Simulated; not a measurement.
# Pt2Li2Sb4GaMn3N, r2SCAN +U: a self-consistent calculation at fixed positions

Program: an electronic-structure code (development build), plane waves with its own PAW datasets. The cell is a stack of two films. It was generated, and needn't be a real material.

## Input

Lengths are in Å, energies in eV and positions fractional. Keys for the starting density, mixing and convergence are left out.

```yaml
crystal:
  lattice:
    - [3.999742, -0.037414, -0.051144]
    - [0.037414, -4.031257, -0.109726]
    - [-0.190107, 0.407866, 14.781]
  atoms:
    - { symbol: Pt, position: [0.350244, 0.50063, 0.413035] }
    - { symbol: Pt, position: [0.840712, 0.02014, 0.408527] }
    - { symbol: Li, position: [0.855957, 0.524356, 0.566564] }
    - { symbol: Li, position: [0.345473, 0.027241, 0.239804] }
    - { symbol: Sb, position: [0.856202, 0.526047, 0.184062] }
    - { symbol: Sb, position: [0.359193, 0.999645, 0.626477] }
    - { symbol: Sb, position: [0.355262, 0.496711, 0.060577] }
    - { symbol: Sb, position: [0.851845, 0.010737, 0.059508] }
    - { symbol: Ga, position: [0.828439, 0.383825, 0.895954] }
    - { symbol: Mn, position: [0.816401, 0.877634, 0.767094] }
    - { symbol: Mn, position: [0.312635, 0.909155, 0.902319] }
    - { symbol: Mn, position: [0.33213, 0.409231, 0.765632] }
    - { symbol: "N", position: [0.340593, 0.908006, 0.770786] }
kpoints:
  mp_grid: { grid: [5, 5, 2], shift: [0.5, 0.0, 0.0] }
magnetization:
  spin_polarized: false
scf:
  occupations: { method: fermi_dirac }
  lower_state_search: "off"
hamiltonian:
  pseudopotentials: { kind: paw }
  xc: r2scan
  hubbard:
    projectors: all-electron-ortho-atomic
    sites: [{ species: Mn, l: d, u_eff: 6.45 }]
basis:
  ecutwfc: 500
```

## Result

- Free energy: -67344.1986 eV per cell, -5180.3230 eV per atom (its zero depends on the PAW datasets)
- Energy extrapolated to zero smearing: -67344.0847 eV per cell
- Valence electrons: 165
- k-points at the start of the run: 26
- Spin: not polarised

Electrons near each atom are the smooth valence density's integral over a sphere (radii in Å: Pt 1.40, Li 1.40, Sb 1.40, Ga 1.40, Mn 1.40, N 1.02). The spheres may overlap, only waves up to 11 Å⁻¹ are summed, and the values aren't ionic charges.

| Atom | Electrons |
|---|---|
| Pt 1 | 16.71 |
| Pt 2 | 16.72 |
| Li 3 | 2.56 |
| Li 4 | 2.53 |
| Sb 5 | 13.39 |
| Sb 6 | 13.12 |
| Sb 7 | 13.46 |
| Sb 8 | 13.41 |
| Ga 9 | 12.06 |
| Mn 10 | 14.63 |
| Mn 11 | 14.49 |
| Mn 12 | 14.80 |
| N 13 | 5.14 |

Eigenvalues of the Hubbard occupation matrices (for one spin):

- Mn 10 3d: 0.07 0.09 0.72 0.96 0.97
- Mn 11 3d: 0.06 0.09 0.85 0.95 0.96
- Mn 12 3d: 0.03 0.17 0.89 0.91 0.96

Long-wave Fourier components of the smooth valence density, as its integral over the cell times exp(-iG·r), in electrons:

| h k l | d, Å | Re | Im |
|---|---|---|---|
| 0 0 1 | 14.761 | 16.3 | 16.3 |
| 0 0 2 | 7.380 | -0.24 | 17.4 |
| 0 0 3 | 4.920 | -7.54 | -40.3 |
| 0 1 0 | 4.026 | 4.05 | 2.73 |
| 1 0 0 | 3.998 | -3.84 | -4.18 |
| 0 1 -1 | 3.939 | -3.35 | -16.0 |
| 1 0 -1 | 3.884 | -8.93 | 17.2 |
| 1 0 1 | 3.835 | 21.6 | -6.38 |
| 0 1 1 | 3.832 | -10.4 | 18.0 |
| 0 0 4 | 3.690 | -17.1 | 9.65 |
| 0 1 -2 | 3.618 | 0.64 | -6.67 |
| 1 0 -2 | 3.553 | -0.56 | -1.81 |
| 1 0 2 | 3.479 | 0.42 | -0.74 |
| 0 1 2 | 3.456 | 4.14 | -3.52 |

A later search on this cell and these settings reached a state 7.8 meV per atom lower, so the state above isn't the ground state.
